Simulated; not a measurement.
# Ca4Au4Pb2, a composed functional: a self-consistent calculation at fixed positions

Program: an electronic-structure code (development build), plane waves with its own PAW datasets. The cell is a slab in vacuum. It was generated, and needn't be a real material.

## Input

Lengths are in Å, energies in eV and positions fractional. Keys for the starting density, mixing and convergence are left out.

```yaml
crystal:
  lattice:
    - [3.665892, 0.0, 0.0]
    - [0.315453, -7.784127, 0.0]
    - [0.0, 0.0, 23.99803899]
  atoms:
    - { symbol: Ca, position: [0.530322, 0.644946, 0.58497621] }
    - { symbol: Ca, position: [0.494502, 0.129317, 0.64005259] }
    - { symbol: Ca, position: [0.547248, 0.325701, 0.46230789] }
    - { symbol: Ca, position: [0.517726, 0.789518, 0.41012081] }
    - { symbol: Au, position: [0.998854, 0.072281, 0.40179732] }
    - { symbol: Au, position: [0.039805, 0.634839, 0.48053191] }
    - { symbol: Au, position: [0.102918, 0.803431, 0.64580439] }
    - { symbol: Au, position: [0.005718, 0.353691, 0.56221648] }
    - { symbol: Pb, position: [0.04165, 0.971679, 0.53102765] }
    - { symbol: Pb, position: [0.965827, 0.47698, 0.35419561] }
kpoints:
  mp_grid: { grid: [5, 3, 1], shift: [0.0, 0.0, 0.0] }
magnetization:
  spin_polarized: false
scf:
  occupations: { method: fermi_dirac, width: 0.0113 }
  lower_state_search: "off"
hamiltonian:
  pseudopotentials: { kind: paw }
  xc:
    exchange: { pbe: { weight: 1.0, kappa: 1.115, mu: 0.1972 } }
    correlation: pbe
efield:
  axis: 3
  dipole_correction: true
  amplitude: 0.15
basis:
  ecutwfc: 420
```

## Result

- Free energy: -83484.9094 eV per cell, -8348.4909 eV per atom (its zero depends on the PAW datasets)
- Energy extrapolated to zero smearing: -83484.9087 eV per cell
- Valence electrons: 144
- k-points at the start of the run: 8
- Spin: not polarised

Electrons near each atom are the smooth valence density's integral over a sphere (radii in Å: Ca 1.40, Au 1.40, Pb 1.40). The spheres may overlap, only waves up to 11 Å⁻¹ are summed, and the values aren't ionic charges.

| Atom | Electrons |
|---|---|
| Ca 1 | 8.72 |
| Ca 2 | 8.39 |
| Ca 3 | 8.50 |
| Ca 4 | 8.58 |
| Au 5 | 17.81 |
| Au 6 | 17.93 |
| Au 7 | 17.91 |
| Au 8 | 17.86 |
| Pb 9 | 12.05 |
| Pb 10 | 11.97 |

Long-wave Fourier components of the smooth valence density, as its integral over the cell times exp(-iG·r), in electrons:

| h k l | d, Å | Re | Im |
|---|---|---|---|
| 0 0 1 | 23.998 | -118 | 5.59 |
| 0 0 2 | 11.999 | 56.5 | -5.79 |
| 0 0 3 | 7.999 | 1.34 | 0.51 |
| 0 1 0 | 7.784 | -2.14 | 9.92 |
| 0 1 1 | 7.404 | -5.13 | 0.02 |
| 0 1 -1 | 7.404 | 11.9 | -13.1 |
| 0 1 2 | 6.530 | 1.53 | -3.74 |
| 0 1 -2 | 6.530 | -15.2 | 3.02 |
| 0 0 4 | 6.000 | -27.1 | 4.90 |
| 0 1 3 | 5.579 | 12.5 | -4.44 |
| 0 1 -3 | 5.579 | 9.47 | 12.8 |
| 0 0 5 | 4.800 | 19.7 | -4.61 |
| 0 1 4 | 4.752 | -27.2 | 17.1 |
| 0 1 -4 | 4.752 | 0.16 | -19.2 |

This state isn't known to be the ground state.
